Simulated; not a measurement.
# BaSnAg2S4, a composed functional: a self-consistent calculation at fixed positions

Program: an electronic-structure code (development build), plane waves with its own PAW datasets. The cell is a slab in vacuum. It was generated, and needn't be a real material.

## Input

Lengths are in Å, energies in eV and positions fractional. Keys for the starting density, mixing and convergence are left out.

```yaml
crystal:
  lattice:
    - [6.355184, 0.0, 0.0]
    - [-2.469459, -6.001435, 0.0]
    - [0.0, 0.0, 13.416449]
  atoms:
    - { symbol: Ba, position: [0.706784, 0.273691, 0.279401] }
    - { symbol: Sn, position: [0.434082, 0.597826, 0.03939] }
    - { symbol: Ag, position: [0.376594, 0.65886, 0.347946] }
    - { symbol: Ag, position: [0.127704, 0.967922, 0.189391] }
    - { symbol: S, position: [0.416856, 0.991204, 0.074383] }
    - { symbol: S, position: [0.29107, 0.346949, 0.21479] }
    - { symbol: S, position: [0.788581, 0.551899, 0.067568] }
    - { symbol: S, position: [0.877779, 0.87742, 0.321834] }
kpoints:
  mp_grid: { grid: [3, 3, 1], shift: [0.5, 0.5, 0.0] }
magnetization:
  spin_polarized: false
scf:
  occupations: { method: fermi_dirac }
  lower_state_search: "off"
hamiltonian:
  pseudopotentials: { kind: paw }
  xc: { exchange: r2scan, correlation: pbesol }
basis:
  ecutwfc: 500
```

## Result

- Free energy: -30883.1714 eV per cell, -3860.3964 eV per atom (its zero depends on the PAW datasets)
- Energy extrapolated to zero smearing: -30883.1069 eV per cell
- Valence electrons: 86
- k-points at the start of the run: 5
- Spin: not polarised

Electrons near each atom are the smooth valence density's integral over a sphere (radii in Å: Ba 1.40, Sn 1.40, Ag 1.40, S 1.32). The spheres may overlap, only waves up to 11 Å⁻¹ are summed, and the values aren't ionic charges.

| Atom | Electrons |
|---|---|
| Ba 1 | 7.31 |
| Sn 2 | 12.04 |
| Ag 3 | 17.82 |
| Ag 4 | 18.22 |
| S 5 | 5.23 |
| S 6 | 5.38 |
| S 7 | 5.19 |
| S 8 | 5.28 |

Long-wave Fourier components of the smooth valence density, as its integral over the cell times exp(-iG·r), in electrons:

| h k l | d, Å | Re | Im |
|---|---|---|---|
| 0 0 1 | 13.416 | 17.0 | -60.6 |
| 0 0 2 | 6.708 | -16.2 | -4.80 |
| 0 1 0 | 6.001 | -2.19 | 18.7 |
| 1 0 0 | 5.877 | -13.5 | -20.6 |
| 0 1 1 | 5.478 | 9.74 | -5.15 |
| 0 1 -1 | 5.478 | -9.23 | 5.18 |
| 1 0 1 | 5.383 | -18.9 | -0.93 |
| 1 0 -1 | 5.383 | 12.6 | -6.46 |
| 1 -1 0 | 5.335 | 10.8 | 3.92 |
| 1 -1 1 | 4.957 | 5.88 | -18.1 |
| 1 -1 -1 | 4.957 | 8.12 | -2.40 |
| 0 1 2 | 4.473 | -22.6 | -5.18 |
| 0 1 -2 | 4.473 | -6.76 | 17.9 |
| 0 0 3 | 4.472 | 15.3 | -3.69 |

This state isn't known to be the ground state.
